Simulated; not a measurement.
# Ga2KS4, r2SCAN: a self-consistent calculation at fixed positions

Program: an electronic-structure code (development build), plane waves with its own PAW datasets. The cell is a known structure type with other elements put in, at an estimated volume. It was generated, and needn't be a real material.

## Input

Lengths are in Å, energies in eV and positions fractional. Keys for the starting density, mixing and convergence are left out.

```yaml
crystal:
  lattice:
    - [0.0, 5.677414, 0.0]
    - [5.677414, 0.0, 0.0]
    - [2.838707, 2.838707, -5.128611]
  atoms:
    - { symbol: Ga, position: [0.5, 0.5, 0.0] }
    - { symbol: Ga, position: [0.75, 0.25, 0.5] }
    - { symbol: K, position: [0.0, 0.0, 0.0] }
    - { symbol: S, position: [0.4, 0.41, 0.72] }
    - { symbol: S, position: [0.59, 0.12, 0.28] }
    - { symbol: S, position: [0.88, 0.87, 0.72] }
    - { symbol: S, position: [0.13, 0.6, 0.28] }
kpoints:
  mp_grid: { grid: [4, 4, 4], shift: [0.0, 0.0, 0.5] }
magnetization:
  spin_polarized: false
scf:
  occupations: { method: gaussian, width: 0.0456 }
  lower_state_search: "off"
hamiltonian:
  pseudopotentials: { kind: paw }
  xc: r2scan
basis:
  ecutwfc: 500
```

## Result

- Free energy: -12749.3776 eV per cell, -1821.3397 eV per atom (its zero depends on the PAW datasets)
- Energy extrapolated to zero smearing: -12749.3669 eV per cell
- Valence electrons: 59
- k-points at the start of the run: 12
- Spin: not polarised

Electrons near each atom are the smooth valence density's integral over a sphere (radii in Å: Ga 1.40, K 1.40, S 1.32). The spheres may overlap, only waves up to 11 Å⁻¹ are summed, and the values aren't ionic charges.

| Atom | Electrons |
|---|---|
| Ga 1 | 12.05 |
| Ga 2 | 12.13 |
| K 3 | 8.15 |
| S 4 | 5.31 |
| S 5 | 5.31 |
| S 6 | 5.31 |
| S 7 | 5.31 |

Long-wave Fourier components of the smooth valence density, as its integral over the cell times exp(-iG·r), in electrons:

| h k l | d, Å | Re | Im |
|---|---|---|---|
| 0 0 1 | 5.129 | 3.62 | 0.00 |
| 0 1 0 | 4.967 | -5.06 | -10.5 |
| 0 1 1 | 4.967 | -5.06 | 10.5 |
| 1 0 0 | 4.967 | -5.06 | 10.5 |
| 1 0 1 | 4.967 | -5.06 | -10.5 |
| 1 1 1 | 4.014 | 6.41 | 0.00 |
| 1 -1 0 | 4.014 | 6.41 | 0.00 |
| 1 1 0 | 3.161 | 23.8 | 11.2 |
| 1 -1 1 | 3.161 | 23.8 | 11.2 |
| 1 -1 -1 | 3.161 | 23.8 | -11.2 |
| 1 1 2 | 3.161 | 23.8 | -11.2 |
| 0 1 2 | 2.929 | -3.05 | -8.96 |
| 0 1 -1 | 2.929 | -3.05 | 8.96 |
| 1 0 2 | 2.929 | -3.05 | 8.96 |

This state isn't known to be the ground state.
